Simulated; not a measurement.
# O4Na2Mn2, r2SCAN: a self-consistent calculation at fixed positions

Program: an electronic-structure code (development build), plane waves with its own PAW datasets. The cell matches entry 1527919 of the Crystallography Open Database, at 0.988 times its volume per atom.

## Input

Lengths are in Å, energies in eV and positions fractional. Keys for the starting density, mixing and convergence are left out.

```yaml
crystal:
  lattice:
    - [4.75096874, 0.0, 0.0]
    - [0.0, 2.84062114, 0.0]
    - [0.0, 0.0, 6.28482448]
  atoms:
    - { symbol: O, position: [0.25, 0.75, 0.875] }
    - { symbol: O, position: [0.75, 0.25, 0.125] }
    - { symbol: Na, position: [0.25, 0.25, 0.125] }
    - { symbol: Na, position: [0.75, 0.75, 0.875] }
    - { symbol: Mn, position: [0.25, 0.25, 0.625] }
    - { symbol: Mn, position: [0.75, 0.75, 0.375] }
    - { symbol: O, position: [0.25, 0.75, 0.375] }
    - { symbol: O, position: [0.75, 0.25, 0.625] }
kpoints:
  mp_grid: { grid: [4, 6, 3], shift: [0.0, 0.5, 0.0] }
magnetization:
  spin_polarized: false
scf:
  occupations: { method: fermi_dirac }
  lower_state_search: "off"
hamiltonian:
  pseudopotentials: { kind: paw }
  xc: r2scan
basis:
  ecutwfc: 500
```

## Result

- Free energy: -13057.4576 eV per cell, -1632.1822 eV per atom (its zero depends on the PAW datasets)
- Energy extrapolated to zero smearing: -13057.2858 eV per cell
- Valence electrons: 72
- k-points at the start of the run: 18
- Spin: not polarised

Electrons near each atom are the smooth valence density's integral over a sphere (radii in Å: O 0.95, Na 1.40, Mn 1.40). The spheres may overlap, only waves up to 11 Å⁻¹ are summed, and the values aren't ionic charges.

| Atom | Electrons |
|---|---|
| O 1 | 5.60 |
| O 2 | 5.60 |
| Na 3 | 8.92 |
| Na 4 | 8.92 |
| Mn 5 | 14.28 |
| Mn 6 | 14.28 |
| O 7 | 5.62 |
| O 8 | 5.62 |

Long-wave Fourier components of the smooth valence density, as its integral over the cell times exp(-iG·r), in electrons:

| h k l | d, Å | Re | Im |
|---|---|---|---|
| 0 0 1 | 6.285 | -7.32 | 0.00 |
| 1 0 1 | 3.790 | 6.06 | 0.00 |
| 1 0 -1 | 3.790 | -6.06 | 0.00 |
| 0 0 2 | 3.142 | -0.03 | 0.00 |
| 1 0 2 | 2.621 | -15.2 | 0.00 |
| 1 0 -2 | 2.621 | 15.2 | 0.00 |
| 0 1 1 | 2.588 | 4.23 | 0.00 |
| 0 1 -1 | 2.588 | -4.23 | 0.00 |
| 1 1 0 | 2.438 | -14.8 | 0.00 |
| 1 -1 0 | 2.438 | 14.8 | 0.00 |
| 2 0 0 | 2.376 | -44.3 | 0.00 |
| 1 1 1 | 2.273 | 3.72 | 0.00 |
| 1 1 -1 | 2.273 | 3.72 | 0.00 |
| 1 -1 1 | 2.273 | -3.72 | 0.00 |

This state isn't known to be the ground state.
